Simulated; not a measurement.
# FeKRb2F6, a composed functional: a self-consistent calculation at fixed positions

Program: an electronic-structure code (development build), plane waves with its own PAW datasets. The cell is a known structure type with other elements put in, at an estimated volume. It was generated, and needn't be a real material.

## Input

Lengths are in Å, energies in eV and positions fractional. Keys for the starting density, mixing and convergence are left out.

```yaml
crystal:
  lattice:
    - [0.0, 4.4389012, 4.4389012]
    - [4.4389012, 0.0, 4.4389012]
    - [4.4389012, 4.4389012, 0.0]
  atoms:
    - { symbol: Fe, position: [0.0, 0.0, 0.0] }
    - { symbol: K, position: [0.5, 0.5, 0.5] }
    - { symbol: Rb, position: [0.25, 0.25, 0.25] }
    - { symbol: Rb, position: [0.75, 0.75, 0.75] }
    - { symbol: F, position: [0.773, 0.227, 0.227] }
    - { symbol: F, position: [0.227, 0.773, 0.227] }
    - { symbol: F, position: [0.227, 0.773, 0.773] }
    - { symbol: F, position: [0.773, 0.227, 0.773] }
    - { symbol: F, position: [0.227, 0.227, 0.773] }
    - { symbol: F, position: [0.773, 0.773, 0.227] }
kpoints:
  mp_grid: { grid: [4, 4, 4], shift: [0.0, 0.0, 0.0] }
magnetization:
  spin_polarized: false
scf:
  occupations: { method: fermi_dirac }
  lower_state_search: "off"
hamiltonian:
  pseudopotentials: { kind: paw }
  xc:
    exchange: { pbe: { weight: 1.0, kappa: 0.734, mu: 0.1276 } }
    correlation: lyp
basis:
  ecutwfc: 420
```

## Result

- Free energy: -17193.6997 eV per cell, -1719.3700 eV per atom (its zero depends on the PAW datasets)
- Energy extrapolated to zero smearing: -17193.5656 eV per cell
- Valence electrons: 85
- k-points at the start of the run: 8
- Spin: not polarised

Electrons near each atom are the smooth valence density's integral over a sphere (radii in Å: Fe 1.40, K 1.40, Rb 1.40, F 0.96). The spheres may overlap, only waves up to 11 Å⁻¹ are summed, and the values aren't ionic charges.

| Atom | Electrons |
|---|---|
| Fe 1 | 15.68 |
| K 2 | 7.99 |
| Rb 3 | 7.43 |
| Rb 4 | 7.43 |
| F 5 | 6.64 |
| F 6 | 6.64 |
| F 7 | 6.64 |
| F 8 | 6.64 |
| F 9 | 6.64 |
| F 10 | 6.64 |

Long-wave Fourier components of the smooth valence density, as its integral over the cell times exp(-iG·r), in electrons:

| h k l | d, Å | Re | Im |
|---|---|---|---|
| 0 0 1 | 5.126 | 12.3 | 0.00 |
| 0 1 0 | 5.126 | 12.3 | 0.00 |
| 1 0 0 | 5.126 | 12.3 | 0.00 |
| 1 1 1 | 5.126 | 12.3 | 0.00 |
| 0 1 1 | 4.439 | 21.0 | 0.00 |
| 1 0 1 | 4.439 | 21.0 | 0.00 |
| 1 1 0 | 4.439 | 21.0 | 0.00 |
| 0 1 -1 | 3.139 | 15.2 | 0.00 |
| 1 0 -1 | 3.139 | 15.2 | 0.00 |
| 1 1 2 | 3.139 | 15.2 | 0.00 |
| 1 2 1 | 3.139 | 15.2 | 0.00 |
| 1 -1 0 | 3.139 | 15.2 | 0.00 |
| 2 1 1 | 3.139 | 15.2 | 0.00 |
| 0 1 2 | 2.677 | 4.59 | 0.00 |

This state isn't known to be the ground state.
